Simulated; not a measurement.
# Al2W2O8, PBEsol: a self-consistent calculation at fixed positions

Program: an electronic-structure code (development build), plane waves with its own PAW datasets. The cell matches entry 1544388 of the Crystallography Open Database, at 0.965 times its volume per atom.

## Input

Lengths are in Å, energies in eV and positions fractional. Keys for the starting density, mixing and convergence are left out.

```yaml
crystal:
  lattice:
    - [4.48159895, 2.81922175, 0.0]
    - [4.48159895, -2.81922175, 0.0]
    - [0.17933314, 0.0, -4.48443547]
  atoms:
    - { symbol: Al, position: [0.259, 0.259, 0.5142] }
    - { symbol: Al, position: [0.741, 0.741, 0.4858] }
    - { symbol: W, position: [0.7716, 0.2284, 0.0] }
    - { symbol: W, position: [0.2284, 0.7716, 0.0] }
    - { symbol: O, position: [0.3953, 0.9055, 0.6988] }
    - { symbol: O, position: [0.0945, 0.6047, 0.3012] }
    - { symbol: O, position: [0.6047, 0.0945, 0.3012] }
    - { symbol: O, position: [0.9055, 0.3953, 0.6988] }
    - { symbol: O, position: [0.1141, 0.1141, 0.2209] }
    - { symbol: O, position: [0.8859, 0.8859, 0.7791] }
    - { symbol: O, position: [0.4023, 0.4023, 0.8025] }
    - { symbol: O, position: [0.5977, 0.5977, 0.1975] }
kpoints:
  mp_grid: { grid: [4, 4, 4], shift: [0.0, 0.0, 0.0] }
magnetization:
  spin_polarized: false
scf:
  occupations: { method: tetrahedron }
  lower_state_search: "off"
hamiltonian:
  pseudopotentials: { kind: paw }
  xc: pbesol
basis:
  ecutwfc: 420
```

## Result

- Free energy: -26058.8413 eV per cell, -2171.5701 eV per atom (its zero depends on the PAW datasets)
- Valence electrons: 82
- k-points at the start of the run: 24
- Spin: not polarised

Electrons near each atom are the smooth valence density's integral over a sphere (radii in Å: Al 1.40, W 1.40, O 0.95). The spheres may overlap, only waves up to 11 Å⁻¹ are summed, and the values aren't ionic charges.

| Atom | Electrons |
|---|---|
| Al 1 | 4.14 |
| Al 2 | 4.14 |
| W 3 | 13.70 |
| W 4 | 13.70 |
| O 5 | 5.89 |
| O 6 | 5.89 |
| O 7 | 5.89 |
| O 8 | 5.89 |
| O 9 | 5.86 |
| O 10 | 5.86 |
| O 11 | 5.86 |
| O 12 | 5.86 |

Long-wave Fourier components of the smooth valence density, as its integral over the cell times exp(-iG·r), in electrons:

| h k l | d, Å | Re | Im |
|---|---|---|---|
| 0 1 0 | 4.772 | 2.37 | 0.00 |
| 1 0 0 | 4.772 | 2.37 | 0.00 |
| 0 0 1 | 4.484 | 16.0 | 0.00 |
| 1 1 0 | 4.478 | 15.7 | 0.00 |
| 0 1 1 | 3.303 | 0.62 | 0.00 |
| 1 0 1 | 3.303 | 0.62 | 0.00 |
| 1 1 1 | 3.234 | 19.2 | 0.00 |
| 0 1 -1 | 3.234 | 1.27 | 0.00 |
| 1 0 -1 | 3.234 | 1.27 | 0.00 |
| 1 1 -1 | 3.107 | 19.5 | 0.00 |
| 1 -1 0 | 2.819 | -12.2 | 0.00 |
| 1 2 0 | 2.638 | -0.95 | 0.00 |
| 2 1 0 | 2.638 | -0.95 | 0.00 |
| 1 -1 1 | 2.387 | -1.88 | 0.00 |

This state isn't known to be the ground state.
